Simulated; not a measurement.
# Cu2CaS2, PBE: a self-consistent calculation at fixed positions

Program: an electronic-structure code (development build), plane waves with its own PAW datasets. The cell is strained, with displaced atoms. It was generated, and needn't be a real material.

## Input

Lengths are in Å, energies in eV and positions fractional. Keys for the starting density, mixing and convergence are left out.

```yaml
crystal:
  lattice:
    - [2.024523, 3.47621, -0.034294]
    - [-1.990146, 3.456363, -0.001406]
    - [-0.054449, -0.034124, 6.590156]
  atoms:
    - { symbol: Cu, position: [0.29545, 0.357628, 0.389563] }
    - { symbol: Cu, position: [0.647201, 0.63739, 0.614958] }
    - { symbol: Ca, position: [0.944475, 0.048161, 0.022103] }
    - { symbol: S, position: [0.359591, 0.327748, 0.786314] }
    - { symbol: S, position: [0.691889, 0.640139, 0.30581] }
kpoints:
  mp_grid: { grid: [5, 5, 3], shift: [0.0, 0.0, 0.0] }
magnetization:
  spin_polarized: false
scf:
  occupations: { method: fermi_dirac }
  lower_state_search: "off"
hamiltonian:
  pseudopotentials: { kind: paw }
  xc: pbe
basis:
  ecutwfc: 420
```

## Result

- Free energy: -16875.4127 eV per cell, -3375.0825 eV per atom (its zero depends on the PAW datasets)
- Energy extrapolated to zero smearing: -16875.4126 eV per cell
- Valence electrons: 60
- k-points at the start of the run: 38
- Spin: not polarised

Electrons near each atom are the smooth valence density's integral over a sphere (radii in Å: Cu 1.40, Ca 1.40, S 1.32). The spheres may overlap, only waves up to 11 Å⁻¹ are summed, and the values aren't ionic charges.

| Atom | Electrons |
|---|---|
| Cu 1 | 18.62 |
| Cu 2 | 18.72 |
| Ca 3 | 8.50 |
| S 4 | 5.41 |
| S 5 | 5.70 |

Long-wave Fourier components of the smooth valence density, as its integral over the cell times exp(-iG·r), in electrons:

| h k l | d, Å | Re | Im |
|---|---|---|---|
| 0 0 1 | 6.589 | -19.2 | -0.60 |
| 1 0 0 | 3.489 | -11.0 | 0.18 |
| 1 1 0 | 3.466 | -8.75 | -1.88 |
| 0 1 0 | 3.459 | -17.3 | -2.61 |
| 0 0 2 | 3.295 | 5.38 | 1.57 |
| 1 0 -1 | 3.108 | 27.2 | 7.39 |
| 1 1 -1 | 3.080 | 2.24 | 0.45 |
| 0 1 1 | 3.074 | 9.36 | -3.36 |
| 1 0 1 | 3.059 | 2.94 | -2.12 |
| 1 1 1 | 3.055 | 27.2 | 5.97 |
| 0 1 -1 | 3.051 | 30.5 | -1.81 |
| 1 0 -2 | 2.419 | -18.8 | -1.64 |
| 1 1 -2 | 2.400 | 26.6 | 6.82 |
| 0 1 2 | 2.397 | 22.3 | -3.34 |

This state isn't known to be the ground state.
